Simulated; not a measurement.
# YTe, r2SCAN: a self-consistent calculation at fixed positions

Program: an electronic-structure code (development build), plane waves with its own PAW datasets. The cell is a known structure type with other elements put in, then strained and with its atoms displaced. It was generated, and needn't be a real material.

## Input

Lengths are in Å, energies in eV and positions fractional. Keys for the starting density, mixing and convergence are left out.

```yaml
crystal:
  lattice:
    - [0.000938, 3.183031, 3.197715]
    - [3.175352, 0.003556, 3.195097]
    - [3.176545, 3.181606, 0.002363]
  atoms:
    - { symbol: "Y", position: [0.968452, 0.004278, 0.021666] }
    - { symbol: Te, position: [0.52279, 0.471264, 0.528447] }
kpoints:
  mp_grid: { grid: [5, 5, 5], shift: [0.0, 0.5, 0.5] }
magnetization:
  spin_polarized: false
scf:
  occupations: { method: fermi_dirac }
  lower_state_search: "off"
hamiltonian:
  pseudopotentials: { kind: paw }
  xc: r2scan
basis:
  ecutwfc: 500
```

## Result

- Free energy: -10857.4228 eV per cell, -5428.7114 eV per atom (its zero depends on the PAW datasets)
- Energy extrapolated to zero smearing: -10857.3971 eV per cell
- Valence electrons: 27
- k-points at the start of the run: 63
- Spin: not polarised

Electrons near each atom are the smooth valence density's integral over a sphere (radii in Å: Y 1.40, Te 1.40). The spheres may overlap, only waves up to 11 Å⁻¹ are summed, and the values aren't ionic charges.

| Atom | Electrons |
|---|---|
| Y 1 | 8.78 |
| Te 2 | 14.25 |

Long-wave Fourier components of the smooth valence density, as its integral over the cell times exp(-iG·r), in electrons:

| h k l | d, Å | Re | Im |
|---|---|---|---|
| 1 1 1 | 3.679 | -4.57 | 1.80 |
| 1 0 0 | 3.677 | -4.68 | 2.87 |
| 0 0 1 | 3.675 | -4.56 | 1.10 |
| 0 1 0 | 3.673 | -4.50 | -2.18 |
| 1 1 0 | 3.195 | 15.4 | 1.32 |
| 1 0 1 | 3.180 | 14.9 | -2.75 |
| 0 1 1 | 3.175 | 15.3 | -0.89 |
| 2 1 1 | 2.256 | 10.1 | -1.14 |
| 1 0 -1 | 2.252 | 10.3 | 1.41 |
| 0 1 -1 | 2.252 | 10.0 | 2.83 |
| 1 2 1 | 2.252 | 10.5 | 0.30 |
| 1 1 2 | 2.248 | 10.1 | -2.53 |
| 1 -1 0 | 2.246 | 9.99 | -1.42 |
| 2 2 1 | 1.926 | -2.98 | 1.13 |

This state isn't known to be the ground state.
